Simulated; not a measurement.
# S2Mo, r2SCAN with spin-orbit coupling: a self-consistent calculation at fixed positions

Program: an electronic-structure code (development build), plane waves with its own PAW datasets. The cell is a known structure type with other elements put in, then strained and with its atoms displaced. It was generated, and needn't be a real material.

## Input

Lengths are in Å, energies in eV and positions fractional. Keys for the starting density, mixing and convergence are left out.

```yaml
crystal:
  lattice:
    - [3.140309, 0.013856, 0.008005]
    - [-1.558155, 2.690057, -0.011154]
    - [-1.550436, 0.875851, 6.102724]
  atoms:
    - { symbol: S, position: [0.654638, 0.168254, 0.227723] }
    - { symbol: Mo, position: [0.25597, 0.593904, 0.010647], spin: 2, spin_axis: [-0.24389, 0.13777, 0.95997] }
    - { symbol: S, position: [0.562694, 0.301031, 0.800604] }
kpoints:
  mp_grid: { grid: [7, 7, 3], shift: [0.0, 0.5, 0.5] }
magnetization:
  noncollinear: true
  spin_orbit: true
scf:
  occupations: { method: fermi_dirac }
hamiltonian:
  pseudopotentials: { kind: paw_fr }
  xc: r2scan
basis:
  ecutwfc: 500
```

## Result

- Free energy: -6773.6720 eV per cell, -2257.8907 eV per atom (its zero depends on the PAW datasets)
- Energy extrapolated to zero smearing: -6773.6659 eV per cell
- Valence electrons: 26
- k-points at the start of the run: 147
- Spin: spinor wavefunctions, with every site's spin moment under 0.01 μB

Electrons near each atom are the smooth valence density's integral over a sphere (radii in Å: S 1.32, Mo 1.40). The spheres may overlap, only waves up to 11 Å⁻¹ are summed, and the values aren't ionic charges.

| Atom | Electrons |
|---|---|
| S 1 | 5.91 |
| Mo 2 | 13.82 |
| S 3 | 6.01 |

Long-wave Fourier components of the smooth valence density, as its integral over the cell times exp(-iG·r), in electrons:

| h k l | d, Å | Re | Im |
|---|---|---|---|
| 0 0 1 | 6.109 | 14.0 | -0.98 |
| 0 0 2 | 3.054 | 3.14 | -0.21 |
| 1 0 0 | 2.695 | -3.54 | -4.28 |
| 1 -1 -1 | 2.672 | -6.19 | 2.90 |
| 0 1 0 | 2.670 | -5.32 | -0.11 |
| 1 0 -1 | 2.610 | -1.49 | -5.50 |
| 1 -1 0 | 2.598 | -5.63 | 3.43 |
| 0 1 1 | 2.583 | -5.16 | 1.59 |
| 1 0 1 | 2.344 | -0.48 | -5.74 |
| 0 1 -1 | 2.330 | -4.96 | 3.34 |
| 1 -1 -2 | 2.321 | -2.92 | 5.28 |
| 1 0 -2 | 2.185 | 2.02 | -5.88 |
| 1 -1 1 | 2.183 | -1.56 | 5.14 |
| 0 1 2 | 2.167 | -3.60 | 4.76 |

This state isn't known to be the ground state.
